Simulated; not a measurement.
# F2NaTl, a composed functional: a self-consistent calculation at fixed positions

Program: an electronic-structure code (development build), plane waves with its own PAW datasets. The cell is a known structure type with other elements put in, at an estimated volume. It was generated, and needn't be a real material.

## Input

Lengths are in Å, energies in eV and positions fractional. Keys for the starting density, mixing and convergence are left out.

```yaml
crystal:
  lattice:
    - [1.732701, 3.001121, 0.0]
    - [-1.732701, 3.001121, 0.0]
    - [0.0, -2.000747, 5.689467]
  atoms:
    - { symbol: F, position: [0.25, 0.25, 0.75] }
    - { symbol: F, position: [0.75, 0.75, 0.25] }
    - { symbol: Na, position: [0.5, 0.5, 0.5] }
    - { symbol: Tl, position: [0.0, 0.0, 0.0] }
kpoints:
  mp_grid: { grid: [6, 6, 3], shift: [0.5, 0.5, 0.0] }
magnetization:
  spin_polarized: false
scf:
  occupations: { method: fermi_dirac, width: 0.0459 }
  lower_state_search: "off"
hamiltonian:
  pseudopotentials: { kind: paw }
  xc: { exchange: r2scan, correlation: pbe }
basis:
  ecutwfc: 500
```

## Result

- Free energy: -14567.4560 eV per cell, -3641.8640 eV per atom (its zero depends on the PAW datasets)
- Energy extrapolated to zero smearing: -14567.4560 eV per cell
- Valence electrons: 36
- k-points at the start of the run: 33
- Spin: not polarised

Electrons near each atom are the smooth valence density's integral over a sphere (radii in Å: F 0.96, Na 1.40, Tl 1.40). The spheres may overlap, only waves up to 11 Å⁻¹ are summed, and the values aren't ionic charges.

| Atom | Electrons |
|---|---|
| F 1 | 6.76 |
| F 2 | 6.76 |
| Na 3 | 8.27 |
| Tl 4 | 11.33 |

Long-wave Fourier components of the smooth valence density, as its integral over the cell times exp(-iG·r), in electrons:

| h k l | d, Å | Re | Im |
|---|---|---|---|
| 0 0 1 | 5.689 | 2.65 | 0.00 |
| 0 1 0 | 2.956 | 0.26 | 0.00 |
| 1 0 0 | 2.956 | 0.26 | 0.00 |
| 1 1 -1 | 2.956 | 0.27 | 0.00 |
| 0 0 2 | 2.845 | 2.34 | 0.00 |
| 1 1 0 | 2.831 | 2.31 | 0.00 |
| 0 1 -1 | 2.831 | 2.31 | 0.00 |
| 1 0 -1 | 2.831 | 2.31 | 0.00 |
| 0 1 1 | 2.455 | 21.3 | 0.00 |
| 1 0 1 | 2.455 | 21.3 | 0.00 |
| 1 1 -2 | 2.455 | 21.3 | 0.00 |
| 1 1 1 | 2.254 | -0.96 | 0.00 |
| 0 1 -2 | 2.254 | -0.96 | 0.00 |
| 1 0 -2 | 2.254 | -0.96 | 0.00 |

This state isn't known to be the ground state.
